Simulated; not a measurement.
# Ti4Re2B3Si, PBEsol: a self-consistent calculation at fixed positions

Program: an electronic-structure code (development build), plane waves with its own PAW datasets. The cell is a crystal's, with a point defect. It was generated, and needn't be a real material.

## Input

Lengths are in Å, energies in eV and positions fractional. Keys for the starting density, mixing and convergence are left out.

```yaml
crystal:
  lattice:
    - [6.286352, -0.096395, -0.048997]
    - [-0.096395, 5.932522, 0.01681]
    - [-0.026492, 0.009089, 3.272477]
  atoms:
    - { symbol: Ti, position: [0.159079, 0.662262, 0.573409] }
    - { symbol: Ti, position: [0.338554, 0.152459, 0.509458] }
    - { symbol: Ti, position: [0.838176, 0.340102, 0.501966] }
    - { symbol: Ti, position: [0.67311, 0.832951, 0.542518] }
    - { symbol: Re, position: [0.017723, 0.993557, 0.003607] }
    - { symbol: Re, position: [0.502245, 0.49758, 0.998852] }
    - { symbol: B, position: [0.373666, 0.907, 0.977128] }
    - { symbol: B, position: [0.115959, 0.438957, 0.033871] }
    - { symbol: Si, position: [0.613271, 0.117233, 0.055575] }
    - { symbol: B, position: [0.880422, 0.640133, 0.019398] }
kpoints:
  mp_grid: { grid: [3, 3, 6], shift: [0.5, 0.0, 0.0] }
magnetization:
  spin_polarized: false
scf:
  occupations: { method: fermi_dirac, width: 0.0114 }
  lower_state_search: "off"
hamiltonian:
  pseudopotentials: { kind: paw }
  xc: pbesol
basis:
  ecutwfc: 420
```

## Result

- Free energy: -32454.6981 eV per cell, -3245.4698 eV per atom (its zero depends on the PAW datasets)
- Energy extrapolated to zero smearing: -32454.6972 eV per cell
- Valence electrons: 91
- k-points at the start of the run: 28
- Spin: not polarised

Electrons near each atom are the smooth valence density's integral over a sphere (radii in Å: Ti 1.40, Re 1.40, B 1.15, Si 1.40). The spheres may overlap, only waves up to 11 Å⁻¹ are summed, and the values aren't ionic charges.

| Atom | Electrons |
|---|---|
| Ti 1 | 11.49 |
| Ti 2 | 11.49 |
| Ti 3 | 11.24 |
| Ti 4 | 11.37 |
| Re 5 | 13.78 |
| Re 6 | 13.74 |
| B 7 | 3.14 |
| B 8 | 2.98 |
| Si 9 | 4.56 |
| B 10 | 2.99 |

Long-wave Fourier components of the smooth valence density, as its integral over the cell times exp(-iG·r), in electrons:

| h k l | d, Å | Re | Im |
|---|---|---|---|
| 1 0 0 | 6.283 | 0.35 | -0.57 |
| 0 1 0 | 5.930 | 0.50 | 1.29 |
| 1 -1 0 | 4.382 | 7.08 | -3.79 |
| 1 1 0 | 4.247 | 6.89 | 0.22 |
| 0 0 1 | 3.272 | -6.32 | 5.29 |
| 2 0 0 | 3.142 | 3.41 | -1.50 |
| 0 2 0 | 2.965 | 5.25 | 0.26 |
| 1 0 -1 | 2.921 | -1.64 | -2.07 |
| 1 0 1 | 2.884 | 1.57 | -1.55 |
| 0 1 1 | 2.871 | -4.85 | 0.76 |
| 0 1 -1 | 2.859 | 3.64 | 1.76 |
| 2 -1 0 | 2.813 | -18.8 | 0.78 |
| 2 1 0 | 2.741 | 16.8 | -0.56 |
| 1 -2 0 | 2.715 | 17.6 | -3.30 |

This state isn't known to be the ground state.
